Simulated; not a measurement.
# O8Cr2Cs3Na, r2SCAN +U: a self-consistent calculation at fixed positions

Program: an electronic-structure code (development build), plane waves with its own PAW datasets. The cell is a slab in vacuum. It was generated, and needn't be a real material.

## Input

Lengths are in Å, energies in eV and positions fractional. Keys for the starting density, mixing and convergence are left out.

```yaml
crystal:
  lattice:
    - [6.078819, 0.0, 0.0]
    - [-0.01149, 7.893783, 0.0]
    - [0.0, 0.0, 12.662997]
  atoms:
    - { symbol: O, position: [0.861804, 0.310074, 0.028984] }
    - { symbol: O, position: [0.13533, 0.31323, 0.255794] }
    - { symbol: O, position: [0.402048, 0.316758, 0.033415] }
    - { symbol: O, position: [0.421828, 0.699979, 0.177031] }
    - { symbol: O, position: [0.872199, 0.700999, 0.17602] }
    - { symbol: O, position: [0.652423, 0.707303, 0.368606] }
    - { symbol: O, position: [0.140752, 0.014316, 0.379961] }
    - { symbol: O, position: [0.642677, 0.991839, 0.246453] }
    - { symbol: Cr, position: [0.147773, 0.2369, 0.373388] }
    - { symbol: Cr, position: [0.649122, 0.771805, 0.247841] }
    - { symbol: Cs, position: [0.151021, 0.688815, 0.377464] }
    - { symbol: Cs, position: [0.634617, 0.337319, 0.247789] }
    - { symbol: Na, position: [0.122022, 0.504018, 0.1072] }
    - { symbol: Cs, position: [0.131666, 0.999716, 0.105654] }
kpoints:
  mp_grid: { grid: [3, 3, 1], shift: [0.5, 0.5, 0.0] }
magnetization:
  spin_polarized: false
scf:
  occupations: { method: cold, width: 0.0463 }
  lower_state_search: "off"
hamiltonian:
  pseudopotentials: { kind: paw }
  xc: r2scan
  hubbard:
    projectors: all-electron-ortho-atomic
    sites: [{ species: Cr, l: d, u_eff: 6.45 }]
basis:
  ecutwfc: 500
```

## Result

- Free energy: -29839.6158 eV per cell, -2131.4011 eV per atom (its zero depends on the PAW datasets)
- Energy extrapolated to zero smearing: -29839.6129 eV per cell
- Valence electrons: 112
- k-points at the start of the run: 5
- Spin: not polarised

Electrons near each atom are the smooth valence density's integral over a sphere (radii in Å: O 0.95, Cr 1.40, Cs 1.40, Na 1.40). The spheres may overlap, only waves up to 11 Å⁻¹ are summed, and the values aren't ionic charges.

| Atom | Electrons |
|---|---|
| O 1 | 5.24 |
| O 2 | 5.75 |
| O 3 | 5.23 |
| O 4 | 5.62 |
| O 5 | 5.65 |
| O 6 | 5.74 |
| O 7 | 5.61 |
| O 8 | 5.60 |
| Cr 9 | 14.43 |
| Cr 10 | 16.01 |
| Cs 11 | 6.72 |
| Cs 12 | 6.70 |
| Na 13 | 8.29 |
| Cs 14 | 6.68 |

Eigenvalues of the Hubbard occupation matrices (for one spin):

- Cr 9 3d: 0.07 0.27 0.37 0.53 0.99
- Cr 10 3d: 0.41 0.42 0.44 0.44 0.46

Long-wave Fourier components of the smooth valence density, as its integral over the cell times exp(-iG·r), in electrons:

| h k l | d, Å | Re | Im |
|---|---|---|---|
| 0 0 1 | 12.663 | 7.07 | -81.2 |
| 0 1 0 | 7.894 | -4.96 | 1.10 |
| 0 1 1 | 6.699 | -0.14 | -3.27 |
| 0 1 -1 | 6.699 | -17.8 | -6.11 |
| 0 0 2 | 6.332 | -23.7 | 2.27 |
| 1 0 0 | 6.079 | 8.14 | -7.68 |
| 1 0 1 | 5.480 | -2.47 | 2.96 |
| 1 0 -1 | 5.480 | -1.56 | 6.21 |
| 0 1 2 | 4.939 | 2.97 | -8.57 |
| 0 1 -2 | 4.939 | -10.5 | -26.0 |
| 1 -1 0 | 4.820 | 18.3 | 15.2 |
| 1 1 0 | 4.813 | -20.2 | -13.2 |
| 1 -1 1 | 4.504 | 4.54 | -16.9 |
| 1 -1 -1 | 4.504 | -25.5 | 13.8 |

This state isn't known to be the ground state.
